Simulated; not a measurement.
# Ti4Zr6Ga6, PBE: a self-consistent calculation at fixed positions

Program: an electronic-structure code (development build), plane waves with its own PAW datasets. The cell is strained, with displaced atoms. It was generated, and needn't be a real material.

## Input

Lengths are in Å, energies in eV and positions fractional. Keys for the starting density, mixing and convergence are left out.

```yaml
crystal:
  lattice:
    - [7.910945, 0.087473, 0.081647]
    - [-3.879719, 6.810507, 0.030899]
    - [0.056785, 0.057599, 5.815943]
  atoms:
    - { symbol: Ti, position: [0.327632, 0.667655, 0.969732] }
    - { symbol: Ti, position: [0.642745, 0.310455, 0.52387] }
    - { symbol: Ti, position: [0.664993, 0.340115, 0.992801] }
    - { symbol: Ti, position: [0.343694, 0.682392, 0.506714] }
    - { symbol: Zr, position: [0.255967, 0.008127, 0.256728] }
    - { symbol: Zr, position: [0.240918, 0.242993, 0.728374] }
    - { symbol: Zr, position: [0.013736, 0.245138, 0.260564] }
    - { symbol: Zr, position: [0.76192, 0.008345, 0.768804] }
    - { symbol: Zr, position: [0.748955, 0.752446, 0.241408] }
    - { symbol: Zr, position: [0.016225, 0.743993, 0.723082] }
    - { symbol: Ga, position: [0.642336, 0.000205, 0.243433] }
    - { symbol: Ga, position: [0.613515, 0.605458, 0.772505] }
    - { symbol: Ga, position: [0.014343, 0.615643, 0.273706] }
    - { symbol: Ga, position: [0.422197, 0.012127, 0.733192] }
    - { symbol: Ga, position: [0.395052, 0.382919, 0.254167] }
    - { symbol: Ga, position: [0.021848, 0.408835, 0.744255] }
kpoints:
  mp_grid: { grid: [3, 3, 3], shift: [0.0, 0.5, 0.0] }
magnetization:
  spin_polarized: false
scf:
  occupations: { method: fermi_dirac }
  lower_state_search: "off"
hamiltonian:
  pseudopotentials: { kind: paw }
  xc: pbe
basis:
  ecutwfc: 420
```

## Result

- Free energy: -57805.8714 eV per cell, -3612.8670 eV per atom (its zero depends on the PAW datasets)
- Energy extrapolated to zero smearing: -57805.6233 eV per cell
- Valence electrons: 198
- k-points at the start of the run: 14
- Spin: not polarised

Electrons near each atom are the smooth valence density's integral over a sphere (radii in Å: Ti 1.40, Zr 1.40, Ga 1.40). The spheres may overlap, only waves up to 11 Å⁻¹ are summed, and the values aren't ionic charges.

| Atom | Electrons |
|---|---|
| Ti 1 | 10.76 |
| Ti 2 | 10.82 |
| Ti 3 | 10.73 |
| Ti 4 | 10.78 |
| Zr 5 | 9.99 |
| Zr 6 | 9.95 |
| Zr 7 | 9.98 |
| Zr 8 | 9.95 |
| Zr 9 | 9.98 |
| Zr 10 | 9.95 |
| Ga 11 | 12.38 |
| Ga 12 | 12.28 |
| Ga 13 | 12.25 |
| Ga 14 | 12.42 |
| Ga 15 | 12.36 |
| Ga 16 | 12.39 |

Long-wave Fourier components of the smooth valence density, as its integral over the cell times exp(-iG·r), in electrons:

| h k l | d, Å | Re | Im |
|---|---|---|---|
| 1 0 0 | 6.915 | -14.6 | -1.24 |
| 0 1 0 | 6.852 | -11.8 | -1.11 |
| 1 -1 0 | 6.786 | -13.3 | 1.76 |
| 0 0 1 | 5.814 | -4.00 | 4.11 |
| 1 0 1 | 4.511 | -1.35 | 2.90 |
| 0 1 1 | 4.478 | -2.05 | -2.57 |
| 1 -1 1 | 4.431 | 3.48 | -2.86 |
| 1 -1 -1 | 4.400 | 3.23 | 9.55 |
| 1 0 -1 | 4.391 | -3.16 | 8.90 |
| 0 1 -1 | 4.390 | -1.52 | 5.03 |
| 1 1 0 | 3.993 | -9.27 | 7.62 |
| 2 -1 0 | 3.954 | -9.52 | 6.16 |
| 1 -2 0 | 3.919 | -4.94 | 7.44 |
| 2 0 0 | 3.458 | -0.92 | -8.87 |

This state isn't known to be the ground state.
